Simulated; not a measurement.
# Sc3OsC4, a composed functional: a self-consistent calculation at fixed positions

Program: an electronic-structure code (development build), plane waves with its own PAW datasets. The cell matches entry 4302611 of the Crystallography Open Database, at 1.042 times its volume per atom.

## Input

Lengths are in Å, energies in eV and positions fractional. Keys for the starting density, mixing and convergence are left out.

```yaml
crystal:
  lattice:
    - [0.0, 4.541331, 0.0]
    - [3.373099, 0.0, 0.0]
    - [1.68655, 2.270665, -6.263922]
  atoms:
    - { symbol: Sc, position: [0.5, 0.0, 0.0] }
    - { symbol: Sc, position: [0.19096, 0.19096, 0.61808] }
    - { symbol: Sc, position: [0.80904, 0.80904, 0.38192] }
    - { symbol: Os, position: [0.0, 0.5, 0.0] }
    - { symbol: C, position: [0.53279, 0.37139, 0.25722] }
    - { symbol: C, position: [0.20999, 0.37139, 0.25722] }
    - { symbol: C, position: [0.46721, 0.62861, 0.74278] }
    - { symbol: C, position: [0.79001, 0.62861, 0.74278] }
kpoints:
  mp_grid: { grid: [3, 4, 2], shift: [0, 0, 0] }
magnetization:
  spin_polarized: false
scf:
  occupations: { method: fermi_dirac, width: 0.1043 }
hamiltonian:
  pseudopotentials: { kind: paw }
  xc: { exchange: pbe, correlation: pbe, exx: { coeff: 0.159 } }
basis:
  ecutwfc: 420
```

## Result

The hybrid ran on the mesh above. Its free energy and density were then corrected to a 4×6×3 mesh, by adding the change that a PBE run showed between the two meshes.

- Free energy: -18799.4449 eV per cell, -2349.9306 eV per atom (its zero depends on the PAW datasets)
- Valence electrons: 65
- k-points at the start of the run: 14
- Spin: not polarised

Electrons near each atom are the smooth valence density's integral over a sphere (radii in Å: Sc 1.40, Os 1.40, C 1.06). The spheres may overlap, only waves up to 11 Å⁻¹ are summed, and the values aren't ionic charges.

| Atom | Electrons |
|---|---|
| Sc 1 | 9.88 |
| Sc 2 | 9.76 |
| Sc 3 | 9.76 |
| Os 4 | 15.04 |
| C 5 | 4.08 |
| C 6 | 4.08 |
| C 7 | 4.08 |
| C 8 | 4.08 |

Long-wave Fourier components of the smooth valence density, as its integral over the cell times exp(-iG·r), in electrons:

| h k l | d, Å | Re | Im |
|---|---|---|---|
| 0 0 1 | 6.264 | 8.80 | 0.00 |
| 1 0 0 | 4.269 | 5.30 | 0.00 |
| 1 0 1 | 4.269 | 5.30 | 0.00 |
| 0 1 0 | 3.257 | -5.18 | 0.00 |
| 0 1 1 | 3.257 | -5.19 | 0.00 |
| 0 0 2 | 3.132 | 7.46 | 0.00 |
| 1 0 2 | 3.074 | -4.91 | 0.00 |
| 1 0 -1 | 3.074 | -4.91 | 0.00 |
| 1 1 1 | 2.708 | 2.18 | 0.00 |
| 1 -1 0 | 2.708 | 2.18 | 0.00 |
| 0 1 2 | 2.624 | -5.96 | 0.00 |
| 0 1 -1 | 2.624 | -5.97 | 0.00 |
| 1 -1 -1 | 2.486 | -20.5 | 0.00 |
| 1 1 0 | 2.486 | -20.5 | 0.00 |

This state isn't known to be the ground state.
